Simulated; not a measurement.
# LaAsGe3, a composed functional: a self-consistent calculation at fixed positions

Program: an electronic-structure code (development build), plane waves with its own PAW datasets. The cell is a known structure type with other elements put in, at an estimated volume. It was generated, and needn't be a real material.

## Input

Lengths are in Å, energies in eV and positions fractional. Keys for the starting density, mixing and convergence are left out.

```yaml
crystal:
  lattice:
    - [0.0, 4.491467, 0.0]
    - [4.491467, 0.0, 0.0]
    - [2.245733, 2.245733, -5.129593]
  atoms:
    - { symbol: La, position: [0.0, 0.0, 0.0] }
    - { symbol: As, position: [0.6636, 0.6636, 0.6728] }
    - { symbol: Ge, position: [0.43307, 0.43307, 0.13386] }
    - { symbol: Ge, position: [0.75686, 0.25686, 0.48628] }
    - { symbol: Ge, position: [0.25686, 0.75686, 0.48628] }
kpoints:
  mp_grid: { grid: [3, 3, 2], shift: [0, 0, 0] }
magnetization:
  spin_polarized: false
scf:
  occupations: { method: fermi_dirac }
hamiltonian:
  pseudopotentials: { kind: paw }
  xc:
    exchange: pbe
    correlation: pbe
    exx: [{ coeff: 0.351, omega: 0.726 }, { coeff: 0.084 }]
basis:
  ecutwfc: 420
```

## Result

The hybrid ran on the mesh above. Its free energy and density were then corrected to a 5×5×4 mesh, by adding the change that a PBE run showed between the two meshes.

- Free energy: -24001.5422 eV per cell, -4800.3084 eV per atom (its zero depends on the PAW datasets)
- Valence electrons: 68
- k-points at the start of the run: 8
- Spin: not polarised

Electrons near each atom are the smooth valence density's integral over a sphere (radii in Å: La 1.40, As 1.40, Ge 1.40). The spheres may overlap, only waves up to 11 Å⁻¹ are summed, and the values aren't ionic charges.

| Atom | Electrons |
|---|---|
| La 1 | 8.10 |
| As 2 | 14.46 |
| Ge 3 | 12.97 |
| Ge 4 | 12.98 |
| Ge 5 | 12.98 |

Long-wave Fourier components of the smooth valence density, as its integral over the cell times exp(-iG·r), in electrons:

| h k l | d, Å | Re | Im |
|---|---|---|---|
| 0 0 1 | 5.130 | -14.5 | 0.22 |
| 0 1 0 | 4.114 | -10.3 | 5.56 |
| 0 1 1 | 4.114 | -10.3 | -5.55 |
| 1 0 0 | 4.114 | -10.3 | 5.56 |
| 1 0 1 | 4.114 | -10.3 | -5.55 |
| 1 1 1 | 3.176 | 4.75 | 0.00 |
| 1 -1 0 | 3.176 | 4.73 | 0.00 |
| 0 1 2 | 2.721 | 9.81 | 8.12 |
| 0 1 -1 | 2.721 | 9.81 | -8.14 |
| 1 0 2 | 2.721 | 9.81 | 8.12 |
| 1 0 -1 | 2.721 | 9.81 | -8.14 |
| 1 1 2 | 2.700 | 22.9 | 3.07 |
| 1 1 0 | 2.700 | 22.9 | -3.08 |
| 1 -1 1 | 2.700 | 22.9 | 3.07 |

This state isn't known to be the ground state.
